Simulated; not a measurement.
# Os2As4, PBE with spin-orbit coupling: a self-consistent calculation at fixed positions

Program: an electronic-structure code (development build), plane waves with its own PAW datasets. The cell is strained, with displaced atoms. It was generated, and needn't be a real material.

## Input

Lengths are in Å, energies in eV and positions fractional. Keys for the starting density, mixing and convergence are left out.

```yaml
crystal:
  lattice:
    - [5.527385, 0.012046, 0.08712]
    - [0.013779, 6.240606, 0.008406]
    - [0.048502, 0.004091, 3.136218]
  atoms:
    - { symbol: Os, position: [0.987987, 0.997016, 0.01505], spin: 2, spin_axis: [0.01546, 0.0013, 0.99988] }
    - { symbol: Os, position: [0.495411, 0.500827, 0.498382], spin: 2, spin_axis: [0.01546, 0.0013, 0.99988] }
    - { symbol: As, position: [0.181027, 0.368223, 0.010486] }
    - { symbol: As, position: [0.832166, 0.630254, 0.985862] }
    - { symbol: As, position: [0.672186, 0.129011, 0.492315] }
    - { symbol: As, position: [0.332101, 0.862891, 0.500913] }
kpoints:
  mp_grid: { grid: [3, 3, 6], shift: [0.0, 0.0, 0.5] }
magnetization:
  noncollinear: true
  spin_orbit: true
scf:
  occupations: { method: methfessel_paxton, width: 0.0173 }
hamiltonian:
  pseudopotentials: { kind: paw_fr }
  xc: pbe
basis:
  ecutwfc: 420
```

## Result

- Free energy: -42253.6340 eV per cell, -7042.2723 eV per atom (its zero depends on the PAW datasets)
- Energy extrapolated to zero smearing: -42253.6340 eV per cell
- Valence electrons: 92
- k-points at the start of the run: 54
- Spin: spinor wavefunctions, with every site's spin moment under 0.01 μB

Electrons near each atom are the smooth valence density's integral over a sphere (radii in Å: Os 1.40, As 1.40). The spheres may overlap, only waves up to 11 Å⁻¹ are summed, and the values aren't ionic charges.

| Atom | Electrons |
|---|---|
| Os 1 | 14.95 |
| Os 2 | 15.00 |
| As 3 | 14.26 |
| As 4 | 14.23 |
| As 5 | 14.30 |
| As 6 | 14.22 |

Long-wave Fourier components of the smooth valence density, as the integral over the cell of the density times exp(-iG·r), in electrons:

| h k l | d, Å | Re | Im |
|---|---|---|---|
| 0 1 0 | 6.240 | -0.26 | 0.70 |
| 1 0 0 | 5.525 | -0.67 | 0.31 |
| 1 1 0 | 4.146 | 8.31 | 2.33 |
| 1 -1 0 | 4.128 | 8.39 | 1.61 |
| 0 0 1 | 3.135 | -0.10 | -1.21 |
| 0 2 0 | 3.120 | 15.1 | 0.13 |
| 0 1 1 | 2.804 | -10.3 | -1.45 |
| 0 1 -1 | 2.799 | -7.47 | 0.87 |
| 1 0 1 | 2.764 | 33.7 | 0.03 |
| 2 0 0 | 2.763 | -4.77 | 2.94 |
| 1 2 0 | 2.722 | 33.0 | 0.90 |
| 1 -2 0 | 2.712 | -32.4 | 1.84 |
| 1 0 -1 | 2.691 | 34.3 | 0.74 |
| 1 1 1 | 2.531 | -22.0 | -0.02 |

This state isn't known to be the ground state.
